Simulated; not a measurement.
# BaV2Ru2O8, r2SCAN: a self-consistent calculation at fixed positions

Program: an electronic-structure code (development build), plane waves with its own PAW datasets. The cell is a known structure type with other elements put in, at an estimated volume. It was generated, and needn't be a real material.

## Input

Lengths are in Å, energies in eV and positions fractional. Keys for the starting density, mixing and convergence are left out.

```yaml
crystal:
  lattice:
    - [2.577671, 4.464655, 0.0]
    - [-2.577671, 4.464655, 0.0]
    - [0.0, -2.976437, 7.617453]
  atoms:
    - { symbol: Ba, position: [0.0, 0.0, 0.0] }
    - { symbol: V, position: [0.42458, 0.42458, 0.27374] }
    - { symbol: V, position: [0.57542, 0.57542, 0.72626] }
    - { symbol: Ru, position: [0.16972, 0.16972, 0.50916] }
    - { symbol: Ru, position: [0.83028, 0.83028, 0.49084] }
    - { symbol: O, position: [0.3507, 0.3507, 0.0521] }
    - { symbol: O, position: [0.6493, 0.6493, 0.9479] }
    - { symbol: O, position: [0.8775, 0.5655, 0.6585] }
    - { symbol: O, position: [0.2155, 0.8775, 0.6585] }
    - { symbol: O, position: [0.5655, 0.2155, 0.6585] }
    - { symbol: O, position: [0.1225, 0.4345, 0.3415] }
    - { symbol: O, position: [0.7845, 0.1225, 0.3415] }
    - { symbol: O, position: [0.4345, 0.7845, 0.3415] }
kpoints:
  mp_grid: { grid: [4, 4, 3], shift: [0.5, 0.5, 0.5] }
magnetization:
  spin_polarized: false
scf:
  occupations: { method: fermi_dirac }
  lower_state_search: "off"
hamiltonian:
  pseudopotentials: { kind: paw }
  xc: r2scan
basis:
  ecutwfc: 500
```

## Result

- Free energy: -28134.8573 eV per cell, -2164.2198 eV per atom (its zero depends on the PAW datasets)
- Energy extrapolated to zero smearing: -28134.7409 eV per cell
- Valence electrons: 116
- k-points at the start of the run: 24
- Spin: not polarised

Electrons near each atom are the smooth valence density's integral over a sphere (radii in Å: Ba 1.40, V 1.40, Ru 1.40, O 0.95). The spheres may overlap, only waves up to 11 Å⁻¹ are summed, and the values aren't ionic charges.

| Atom | Electrons |
|---|---|
| Ba 1 | 7.28 |
| V 2 | 14.26 |
| V 3 | 14.26 |
| Ru 4 | 15.25 |
| Ru 5 | 15.25 |
| O 6 | 5.70 |
| O 7 | 5.70 |
| O 8 | 5.76 |
| O 9 | 5.76 |
| O 10 | 5.76 |
| O 11 | 5.76 |
| O 12 | 5.76 |
| O 13 | 5.76 |

Long-wave Fourier components of the smooth valence density, as its integral over the cell times exp(-iG·r), in electrons:

| h k l | d, Å | Re | Im |
|---|---|---|---|
| 0 0 1 | 7.617 | -32.3 | 0.00 |
| 1 1 -1 | 4.382 | -6.49 | 0.00 |
| 0 1 0 | 4.382 | -6.49 | 0.00 |
| 1 0 0 | 4.382 | -6.49 | 0.00 |
| 1 1 0 | 4.159 | 1.79 | 0.00 |
| 0 1 -1 | 4.159 | 1.79 | 0.00 |
| 1 0 -1 | 4.159 | 1.79 | 0.00 |
| 0 0 2 | 3.809 | 5.20 | 0.00 |
| 1 1 -2 | 3.518 | -19.9 | 0.00 |
| 0 1 1 | 3.518 | -19.9 | 0.00 |
| 1 0 1 | 3.518 | -19.9 | 0.00 |
| 1 1 1 | 3.194 | 26.8 | 0.00 |
| 0 1 -2 | 3.194 | 26.8 | 0.00 |
| 1 0 -2 | 3.194 | 26.8 | 0.00 |

This state isn't known to be the ground state.
